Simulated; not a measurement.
# BiTa3, HSE06: a self-consistent calculation at fixed positions

Program: an electronic-structure code (development build), plane waves with its own PAW datasets. The cell is a known structure type with other elements put in, at an estimated volume. It was generated, and needn't be a real material.

## Input

Lengths are in Å, energies in eV and positions fractional. Keys for the starting density, mixing and convergence are left out.

```yaml
crystal:
  lattice:
    - [4.426045, 0.0, 0.0]
    - [0.0, 4.426045, 0.0]
    - [0.0, 0.0, 4.426045]
  atoms:
    - { symbol: Bi, position: [0.0, 0.0, 0.0] }
    - { symbol: Ta, position: [0.0, 0.5, 0.5] }
    - { symbol: Ta, position: [0.5, 0.0, 0.5] }
    - { symbol: Ta, position: [0.5, 0.5, 0.0] }
kpoints:
  mp_grid: { grid: [3, 3, 3], shift: [0, 0, 0] }
magnetization:
  spin_polarized: false
scf:
  occupations: { method: fermi_dirac }
hamiltonian:
  pseudopotentials: { kind: paw }
  xc: hse06
basis:
  ecutwfc: 420
```

## Result

The hybrid ran on the mesh above. Its free energy and density were then corrected to a 4×4×4 mesh, by adding the change that a PBE run showed between the two meshes.

- Free energy: -42196.9718 eV per cell, -10549.2429 eV per atom (its zero depends on the PAW datasets)
- Valence electrons: 54
- k-points at the start of the run: 4
- Spin: not polarised

Electrons near each atom are the smooth valence density's integral over a sphere (radii in Å: Bi 1.40, Ta 1.40). The spheres may overlap, only waves up to 11 Å⁻¹ are summed, and the values aren't ionic charges.

| Atom | Electrons |
|---|---|
| Bi 1 | 12.97 |
| Ta 2 | 10.97 |
| Ta 3 | 10.97 |
| Ta 4 | 10.97 |

Long-wave Fourier components of the smooth valence density, as its integral over the cell times exp(-iG·r), in electrons:

| h k l | d, Å | Re | Im |
|---|---|---|---|
| 0 0 1 | 4.426 | 1.51 | 0.00 |
| 0 1 0 | 4.426 | 1.51 | 0.00 |
| 1 0 0 | 4.426 | 1.51 | 0.00 |
| 0 1 1 | 3.130 | 1.49 | 0.00 |
| 0 1 -1 | 3.130 | 1.49 | 0.00 |
| 1 0 1 | 3.130 | 1.49 | 0.00 |
| 1 0 -1 | 3.130 | 1.49 | 0.00 |
| 1 1 0 | 3.130 | 1.49 | 0.00 |
| 1 -1 0 | 3.130 | 1.49 | 0.00 |
| 1 1 1 | 2.555 | 22.1 | 0.00 |
| 1 1 -1 | 2.555 | 22.1 | 0.00 |
| 1 -1 1 | 2.555 | 22.1 | 0.00 |
| 1 -1 -1 | 2.555 | 22.1 | 0.00 |
| 0 0 2 | 2.213 | 17.5 | 0.00 |

This state isn't known to be the ground state.
